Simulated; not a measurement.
# HgCd3Se6Br2, PBE with spin-orbit coupling: a self-consistent calculation at fixed positions

Program: an electronic-structure code (development build), plane waves with its own PAW datasets. The cell is a crystal's, with a point defect. It was generated, and needn't be a real material.

## Input

Lengths are in Å, energies in eV and positions fractional. Keys for the starting density, mixing and convergence are left out.

```yaml
crystal:
  lattice:
    - [4.197119, 4.687405, 0.026476]
    - [4.170898, -4.664101, -0.002188]
    - [1.373347, -0.019493, -7.537318]
  atoms:
    - { symbol: Hg, position: [0.146688, 0.831968, 0.025083] }
    - { symbol: Cd, position: [0.853599, 0.115468, 0.47766] }
    - { symbol: Cd, position: [0.600122, 0.350832, 0.935843] }
    - { symbol: Cd, position: [0.33712, 0.638452, 0.405737] }
    - { symbol: Se, position: [0.186559, 0.066302, 0.69865] }
    - { symbol: Se, position: [0.108025, 0.172236, 0.16838] }
    - { symbol: Se, position: [0.035079, 0.466435, 0.991373] }
    - { symbol: Se, position: [0.46475, 0.04764, 0.504461] }
    - { symbol: Se, position: [0.389264, 0.361898, 0.182678] }
    - { symbol: Se, position: [0.330372, 0.420931, 0.718854] }
    - { symbol: Br, position: [0.652786, 0.875236, 0.934305] }
    - { symbol: Br, position: [0.846392, 0.625357, 0.440711] }
kpoints:
  mp_grid: { grid: [3, 3, 3], shift: [0.0, 0.5, 0.0] }
magnetization:
  noncollinear: true
  spin_orbit: true
scf:
  occupations: { method: cold, width: 0.0369 }
hamiltonian:
  pseudopotentials: { kind: paw_fr }
  xc: pbe
total_charge: -1
basis:
  ecutwfc: 420
```

## Result

- Free energy: -76993.3002 eV per cell, -6416.1084 eV per atom (its zero depends on the PAW datasets)
- Energy extrapolated to zero smearing: -76993.2996 eV per cell
- Valence electrons: 191
- k-points at the start of the run: 14
- Spin: spinor wavefunctions, with every site's spin moment under 0.01 μB

Electrons near each atom are the smooth valence density's integral over a sphere (radii in Å: Hg 1.40, Cd 1.40, Se 1.40, Br 1.40). The spheres may overlap, only waves up to 11 Å⁻¹ are summed, and the values aren't ionic charges.

| Atom | Electrons |
|---|---|
| Hg 1 | 18.80 |
| Cd 2 | 18.80 |
| Cd 3 | 19.00 |
| Cd 4 | 18.72 |
| Se 5 | 15.29 |
| Se 6 | 15.68 |
| Se 7 | 15.35 |
| Se 8 | 15.33 |
| Se 9 | 15.81 |
| Se 10 | 15.22 |
| Br 11 | 6.06 |
| Br 12 | 6.06 |

Long-wave Fourier components of the smooth valence density, as its integral over the cell times exp(-iG·r), in electrons:

| h k l | d, Å | Re | Im |
|---|---|---|---|
| 0 0 1 | 7.541 | 7.11 | -4.92 |
| 1 0 0 | 6.201 | -3.60 | -45.5 |
| 0 1 0 | 6.161 | -2.49 | -32.6 |
| 0 1 1 | 5.125 | -21.5 | 0.14 |
| 1 0 1 | 5.124 | 12.3 | -13.5 |
| 1 -1 0 | 4.676 | 11.5 | 0.76 |
| 1 0 -1 | 4.513 | 19.7 | -0.28 |
| 0 1 -1 | 4.482 | -30.8 | -7.67 |
| 1 1 0 | 4.118 | 24.8 | 13.8 |
| 1 -1 -1 | 3.985 | -10.1 | -34.2 |
| 1 -1 1 | 3.963 | 19.4 | -32.7 |
| 1 1 1 | 3.917 | -0.76 | -4.03 |
| 0 0 2 | 3.771 | 39.5 | -0.65 |
| 0 1 2 | 3.430 | -9.13 | -1.05 |

This state isn't known to be the ground state.
